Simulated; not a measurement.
# K3P4Na2In2, PBE: a self-consistent calculation at fixed positions

Program: an electronic-structure code (development build), plane waves with its own PAW datasets. The cell is a crystal's, with a point defect. It was generated, and needn't be a real material.

## Input

Lengths are in Å, energies in eV and positions fractional. Keys for the starting density, mixing and convergence are left out.

```yaml
crystal:
  lattice:
    - [-0.000322, 0.022953, 6.573203]
    - [6.718817, -0.0371, -0.000323]
    - [3.318011, 7.368178, -3.260968]
  atoms:
    - { symbol: K, position: [0.167919, 0.578298, 0.347758] }
    - { symbol: K, position: [0.660367, 0.048525, 0.349714] }
    - { symbol: K, position: [0.314931, 0.9607, 0.627882] }
    - { symbol: P, position: [0.612348, 0.615043, 0.195706] }
    - { symbol: P, position: [0.387337, 0.369754, 0.810242] }
    - { symbol: P, position: [0.888658, 0.808965, 0.804129] }
    - { symbol: P, position: [0.112154, 0.185136, 0.193466] }
    - { symbol: Na, position: [0.26066, 0.986631, 0.015726] }
    - { symbol: Na, position: [0.747522, 0.981395, 0.994719] }
    - { symbol: In, position: [0.753389, 0.49991, 0.994243] }
    - { symbol: In, position: [0.234454, 0.520491, 0.992404] }
kpoints:
  mp_grid: { grid: [3, 3, 3], shift: [0.5, 0.0, 0.0] }
magnetization:
  spin_polarized: false
scf:
  occupations: { method: fermi_dirac }
  lower_state_search: "off"
hamiltonian:
  pseudopotentials: { kind: paw }
  xc: pbe
basis:
  ecutwfc: 420
```

## Result

- Free energy: -21807.8035 eV per cell, -1982.5276 eV per atom (its zero depends on the PAW datasets)
- Energy extrapolated to zero smearing: -21807.6903 eV per cell
- Valence electrons: 91
- k-points at the start of the run: 14
- Spin: not polarised

Electrons near each atom are the smooth valence density's integral over a sphere (radii in Å: K 1.40, P 1.39, Na 1.40, In 1.40). The spheres may overlap, only waves up to 11 Å⁻¹ are summed, and the values aren't ionic charges.

| Atom | Electrons |
|---|---|
| K 1 | 7.84 |
| K 2 | 7.83 |
| K 3 | 7.83 |
| P 4 | 4.36 |
| P 5 | 4.31 |
| P 6 | 4.44 |
| P 7 | 4.39 |
| Na 8 | 8.36 |
| Na 9 | 8.37 |
| In 10 | 11.53 |
| In 11 | 11.54 |

Long-wave Fourier components of the smooth valence density, as its integral over the cell times exp(-iG·r), in electrons:

| h k l | d, Å | Re | Im |
|---|---|---|---|
| 0 0 1 | 7.398 | 31.4 | -6.75 |
| 0 1 0 | 6.143 | -1.00 | 5.88 |
| 0 1 1 | 6.092 | -14.4 | 4.33 |
| 1 0 0 | 6.023 | -2.58 | -6.91 |
| 1 0 -1 | 5.992 | -0.93 | 6.41 |
| 1 -1 -1 | 4.699 | -1.78 | -6.96 |
| 1 1 0 | 4.698 | -5.26 | 6.48 |
| 0 1 -1 | 3.997 | -7.22 | -1.94 |
| 1 -1 0 | 3.989 | -5.21 | 1.81 |
| 1 1 -1 | 3.971 | -1.93 | -3.10 |
| 1 1 1 | 3.961 | 3.02 | -2.44 |
| 1 0 1 | 3.958 | 5.29 | 2.53 |
| 0 1 2 | 3.955 | -2.75 | -5.81 |
| 1 -1 -2 | 3.943 | 4.28 | 3.51 |

This state isn't known to be the ground state.
